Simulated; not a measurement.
# B4Tm2Ru6, PBE: a self-consistent calculation at fixed positions

Program: an electronic-structure code (development build), plane waves with its own PAW datasets. The cell is disordered. It was generated, and needn't be a real material.

## Input

Lengths are in Å, energies in eV and positions fractional. Keys for the starting density, mixing and convergence are left out.

```yaml
crystal:
  lattice:
    - [5.948977, 1.485466, 0.518357]
    - [0.13616, 5.281707, -0.943553]
    - [-0.141974, -0.089306, 5.307268]
  atoms:
    - { symbol: B, position: [0.205038, 0.205693, 0.867561] }
    - { symbol: B, position: [0.031425, 0.689607, 0.835412] }
    - { symbol: B, position: [0.690135, 0.304833, 0.406069] }
    - { symbol: B, position: [0.500151, 0.770814, 0.816096] }
    - { symbol: Tm, position: [0.813991, 0.380075, 0.831547] }
    - { symbol: Tm, position: [0.064209, 0.30014, 0.313222] }
    - { symbol: Ru, position: [0.432144, 0.381219, 0.098631] }
    - { symbol: Ru, position: [0.38534, 0.387003, 0.636497] }
    - { symbol: Ru, position: [0.775588, 0.95568, 0.112314] }
    - { symbol: Ru, position: [0.723811, 0.745224, 0.488783] }
    - { symbol: Ru, position: [0.411962, 0.856798, 0.220925] }
    - { symbol: Ru, position: [0.087157, 0.868405, 0.525509] }
kpoints:
  mp_grid: { grid: [3, 4, 4], shift: [0.5, 0.5, 0.0] }
magnetization:
  spin_polarized: false
scf:
  occupations: { method: fermi_dirac }
  lower_state_search: "off"
hamiltonian:
  pseudopotentials: { kind: paw }
  xc: pbe
basis:
  ecutwfc: 420
```

## Result

- Free energy: -61712.2380 eV per cell, -5142.6865 eV per atom (its zero depends on the PAW datasets)
- Energy extrapolated to zero smearing: -61711.8359 eV per cell
- Valence electrons: 154
- k-points at the start of the run: 24
- Spin: not polarised

Electrons near each atom are the smooth valence density's integral over a sphere (radii in Å: B 1.15, Tm 1.40, Ru 1.40). The spheres may overlap, only waves up to 11 Å⁻¹ are summed, and the values aren't ionic charges.

| Atom | Electrons |
|---|---|
| B 1 | 2.80 |
| B 2 | 2.76 |
| B 3 | 3.03 |
| B 4 | 2.72 |
| Tm 5 | 21.36 |
| Tm 6 | 21.45 |
| Ru 7 | 15.43 |
| Ru 8 | 15.43 |
| Ru 9 | 15.40 |
| Ru 10 | 15.40 |
| Ru 11 | 15.47 |
| Ru 12 | 15.29 |

Long-wave Fourier components of the smooth valence density, as its integral over the cell times exp(-iG·r), in electrons:

| h k l | d, Å | Re | Im |
|---|---|---|---|
| 1 0 0 | 5.928 | 3.49 | 8.24 |
| 0 0 1 | 5.180 | -7.99 | -14.7 |
| 0 1 0 | 5.081 | -11.4 | -12.9 |
| 1 1 0 | 4.484 | -2.83 | -8.03 |
| 1 0 1 | 4.126 | -25.7 | 12.9 |
| 0 1 -1 | 4.089 | -6.33 | 5.94 |
| 1 0 -1 | 3.708 | -0.82 | 9.80 |
| 1 1 -1 | 3.586 | 9.94 | -13.2 |
| 1 -1 0 | 3.437 | 13.6 | 10.2 |
| 0 1 1 | 3.293 | 1.16 | -32.3 |
| 1 1 1 | 3.224 | 2.59 | 18.7 |
| 1 -1 1 | 3.182 | 13.5 | -0.42 |
| 2 0 0 | 2.964 | -1.42 | 14.4 |
| 2 1 0 | 2.916 | 4.70 | -22.5 |

This state isn't known to be the ground state.
